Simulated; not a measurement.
# Si8Li4Ca4, PBE: a self-consistent calculation at fixed positions

Program: an electronic-structure code (development build), plane waves with its own PAW datasets. The cell matches entry 7222878 of the Crystallography Open Database, at 0.975 times its volume per atom.

## Input

Lengths are in Å, energies in eV and positions fractional. Keys for the starting density, mixing and convergence are left out.

```yaml
crystal:
  lattice:
    - [7.912109, 0.0, 0.0]
    - [0.0, 3.767671, 0.0]
    - [0.0, 0.0, 10.599053]
  atoms:
    - { symbol: Si, position: [0.23, 0.25, 0.431] }
    - { symbol: Si, position: [0.27, 0.75, 0.931] }
    - { symbol: Si, position: [0.73, 0.25, 0.069] }
    - { symbol: Si, position: [0.77, 0.75, 0.569] }
    - { symbol: Li, position: [0.998, 0.25, 0.613] }
    - { symbol: Li, position: [0.502, 0.75, 0.113] }
    - { symbol: Li, position: [0.498, 0.25, 0.887] }
    - { symbol: Li, position: [0.002, 0.75, 0.387] }
    - { symbol: Si, position: [0.664, 0.25, 0.674] }
    - { symbol: Si, position: [0.836, 0.75, 0.174] }
    - { symbol: Si, position: [0.164, 0.25, 0.826] }
    - { symbol: Si, position: [0.336, 0.75, 0.326] }
    - { symbol: Ca, position: [0.135, 0.25, 0.136] }
    - { symbol: Ca, position: [0.365, 0.75, 0.636] }
    - { symbol: Ca, position: [0.635, 0.25, 0.364] }
    - { symbol: Ca, position: [0.865, 0.75, 0.864] }
kpoints:
  mp_grid: { grid: [3, 5, 2], shift: [0.0, 0.0, 0.5] }
magnetization:
  spin_polarized: false
scf:
  occupations: { method: fermi_dirac }
  lower_state_search: "off"
hamiltonian:
  pseudopotentials: { kind: paw }
  xc: pbe
basis:
  ecutwfc: 420
```

## Result

- Free energy: -13179.2576 eV per cell, -823.7036 eV per atom (its zero depends on the PAW datasets)
- Energy extrapolated to zero smearing: -13179.1784 eV per cell
- Valence electrons: 84
- k-points at the start of the run: 6
- Spin: not polarised

Electrons near each atom are the smooth valence density's integral over a sphere (radii in Å: Si 1.40, Li 1.40, Ca 1.40). The spheres may overlap, only waves up to 11 Å⁻¹ are summed, and the values aren't ionic charges.

| Atom | Electrons |
|---|---|
| Si 1 | 3.43 |
| Si 2 | 3.43 |
| Si 3 | 3.43 |
| Si 4 | 3.43 |
| Li 5 | 2.84 |
| Li 6 | 2.84 |
| Li 7 | 2.84 |
| Li 8 | 2.84 |
| Si 9 | 3.42 |
| Si 10 | 3.42 |
| Si 11 | 3.42 |
| Si 12 | 3.42 |
| Ca 13 | 8.47 |
| Ca 14 | 8.47 |
| Ca 15 | 8.47 |
| Ca 16 | 8.47 |

Long-wave Fourier components of the smooth valence density, as its integral over the cell times exp(-iG·r), in electrons:

| h k l | d, Å | Re | Im |
|---|---|---|---|
| 1 0 1 | 6.340 | 8.36 | 0.00 |
| 1 0 -1 | 6.340 | 8.36 | 0.00 |
| 0 0 2 | 5.300 | -2.12 | 0.00 |
| 1 0 2 | 4.403 | -8.27 | 0.00 |
| 1 0 -2 | 4.403 | 8.27 | 0.00 |
| 2 0 0 | 3.956 | -5.95 | 0.00 |
| 2 0 1 | 3.706 | -15.1 | 0.00 |
| 2 0 -1 | 3.706 | 15.1 | 0.00 |
| 0 1 1 | 3.550 | -10.5 | 0.00 |
| 0 1 -1 | 3.550 | 10.5 | 0.00 |
| 1 1 1 | 3.239 | -8.86 | 0.00 |
| 1 1 -1 | 3.239 | -8.86 | 0.00 |
| 1 -1 1 | 3.239 | 8.86 | 0.00 |
| 1 -1 -1 | 3.239 | 8.86 | 0.00 |

This state isn't known to be the ground state.
